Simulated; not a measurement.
# Ce2K2S4, PBE +U: a self-consistent calculation at fixed positions

Program: an electronic-structure code (development build), plane waves with its own PAW datasets. The cell is a known structure type with other elements put in, at an estimated volume. It was generated, and needn't be a real material.

## Input

Lengths are in Å, energies in eV and positions fractional. Keys for the starting density, mixing and convergence are left out.

```yaml
crystal:
  lattice:
    - [8.04506028, 0.0, 0.0]
    - [-2.01126557, 3.48361931, 0.0]
    - [-2.01126557, 1.16120677, 7.42607609]
  atoms:
    - { symbol: Ce, position: [0.25, 0.5, 0.5], spin: 1.0 }
    - { symbol: Ce, position: [0.75, 0.5, 0.5], spin: -1.0 }
    - { symbol: K, position: [0.0, 0.0, 0.0] }
    - { symbol: K, position: [0.5, 0.0, 0.0] }
    - { symbol: S, position: [0.116845, 0.76631, 0.70107] }
    - { symbol: S, position: [0.616845, 0.76631, 0.70107] }
    - { symbol: S, position: [0.383155, 0.23369, 0.29893] }
    - { symbol: S, position: [0.883155, 0.23369, 0.29893] }
kpoints:
  mp_grid: { grid: [3, 5, 3], shift: [0.5, 0.5, 0.5] }
magnetization:
  spin_polarized: true
scf:
  occupations: { method: fermi_dirac }
hamiltonian:
  pseudopotentials: { kind: paw }
  xc: pbe
  hubbard:
    projectors: all-electron-ortho-atomic
    sites: [{ species: Ce, l: f, u_eff: 7.34 }]
basis:
  ecutwfc: 420
```

## Result

- Free energy: -19847.5094 eV per cell, -2480.9387 eV per atom (its zero depends on the PAW datasets)
- Energy extrapolated to zero smearing: -19847.5094 eV per cell
- Valence electrons: 66
- k-points at the start of the run: 23
- Spin: collinear
- Total spin moment of the cell: about 0.0 μB

Electrons near each atom are the smooth valence density's integral over a sphere (radii in Å: Ce 1.40, K 1.40, S 1.32). The spheres may overlap, only waves up to 11 Å⁻¹ are summed, and the values aren't ionic charges. The spin moments are the program's own, from other spheres that don't overlap.

| Atom | Electrons | Spin moment, μB |
|---|---|---|
| Ce 1 | 9.38 | 0.97 |
| Ce 2 | 9.38 | -0.97 |
| K 3 | 7.86 | 0.00 |
| K 4 | 7.86 | 0.00 |
| S 5 | 5.46 | 0.00 |
| S 6 | 5.46 | 0.00 |
| S 7 | 5.46 | 0.00 |
| S 8 | 5.46 | 0.00 |

Long-wave Fourier components of the smooth valence density, as its integral over the cell times exp(-iG·r), in electrons:

| h k l | d, Å | Re | Im |
|---|---|---|---|
| 0 0 1 | 7.426 | -10.6 | 0.00 |
| 0 0 2 | 3.713 | 12.2 | 0.00 |
| 0 1 0 | 3.442 | 1.51 | 0.00 |
| 2 -1 -1 | 3.442 | 1.52 | 0.00 |
| 2 0 0 | 3.442 | 1.51 | 0.00 |
| 0 1 1 | 3.325 | 9.32 | 0.00 |
| 2 -1 0 | 3.325 | 9.32 | 0.00 |
| 2 0 -1 | 3.325 | 9.32 | 0.00 |
| 0 1 -1 | 2.954 | 28.6 | 0.00 |
| 2 -1 -2 | 2.954 | 28.6 | 0.00 |
| 2 0 1 | 2.954 | 28.6 | 0.00 |
| 0 1 2 | 2.744 | 5.89 | 0.00 |
| 2 -1 1 | 2.744 | 5.89 | 0.00 |
| 2 0 -2 | 2.744 | 5.89 | 0.00 |

This state isn't known to be the ground state. An open f shell has many self-consistent states, and a run often ends in a higher one.
